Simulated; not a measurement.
# CrF6Mg, r2SCAN: a self-consistent calculation at fixed positions

Program: an electronic-structure code (development build), plane waves with its own PAW datasets. The cell is strained, with displaced atoms. It was generated, and needn't be a real material.

## Input

Lengths are in Å, energies in eV and positions fractional. Keys for the starting density, mixing and convergence are left out.

```yaml
crystal:
  lattice:
    - [5.133222, -0.023707, 0.018238]
    - [-2.587142, 4.333635, 0.038293]
    - [0.029382, -2.834073, 4.412829]
  atoms:
    - { symbol: Cr, position: [0.03585, 0.069926, 0.034941] }
    - { symbol: F, position: [0.249798, 0.91026, 0.781157] }
    - { symbol: F, position: [0.842182, 0.103233, 0.774747] }
    - { symbol: F, position: [0.685605, 0.478869, 0.788561] }
    - { symbol: F, position: [0.75933, 0.121597, 0.203581] }
    - { symbol: F, position: [0.097161, 0.833819, 0.198337] }
    - { symbol: F, position: [0.333583, 0.489858, 0.273706] }
    - { symbol: Mg, position: [0.478244, 0.991105, 0.465599] }
kpoints:
  mp_grid: { grid: [4, 5, 4], shift: [0.0, 0.5, 0.0] }
magnetization:
  spin_polarized: true
scf:
  occupations: { method: fermi_dirac }
hamiltonian:
  pseudopotentials: { kind: paw }
  xc: r2scan
basis:
  ecutwfc: 500
```

## Result

- Free energy: -10173.4518 eV per cell, -1271.6815 eV per atom (its zero depends on the PAW datasets)
- Energy extrapolated to zero smearing: -10173.4393 eV per cell
- Valence electrons: 66
- k-points at the start of the run: 42
- Spin: collinear
- Total spin moment of the cell: about 2.0 μB

Electrons near each atom are the smooth valence density's integral over a sphere (radii in Å: Cr 1.40, F 0.96, Mg 1.40). The spheres may overlap, only waves up to 11 Å⁻¹ are summed, and the values aren't ionic charges. The spin moments are the program's own, from other spheres that don't overlap.

| Atom | Electrons | Spin moment, μB |
|---|---|---|
| Cr 1 | 15.52 | 1.48 |
| F 2 | 6.75 | 0.02 |
| F 3 | 6.74 | -0.01 |
| F 4 | 6.75 | -0.03 |
| F 5 | 6.81 | 0.04 |
| F 6 | 6.76 | 0.00 |
| F 7 | 6.87 | 0.02 |
| Mg 8 | 9.78 | 0.00 |

Long-wave Fourier components of the smooth valence density, as its integral over the cell times exp(-iG·r), in electrons:

| h k l | d, Å | Re | Im |
|---|---|---|---|
| 0 0 1 | 4.444 | 9.48 | -3.60 |
| 1 -1 0 | 4.212 | -0.62 | 0.07 |
| 1 0 0 | 4.195 | 5.95 | -1.42 |
| 0 1 -1 | 4.085 | 4.23 | -3.45 |
| 1 -1 1 | 3.682 | 23.6 | -1.64 |
| 0 1 0 | 3.662 | 21.9 | -4.44 |
| 1 0 -1 | 3.640 | 26.6 | 2.82 |
| 1 0 1 | 2.678 | 9.56 | -0.33 |
| 1 -1 -1 | 2.670 | 5.32 | 1.20 |
| 0 1 -2 | 2.612 | 9.81 | 2.74 |
| 2 -1 0 | 2.567 | 4.99 | -1.70 |
| 1 -2 1 | 2.522 | -1.96 | 10.1 |
| 1 1 -1 | 2.502 | 1.75 | -4.01 |
| 0 1 1 | 2.291 | 3.86 | -3.93 |

This state isn't known to be the ground state.
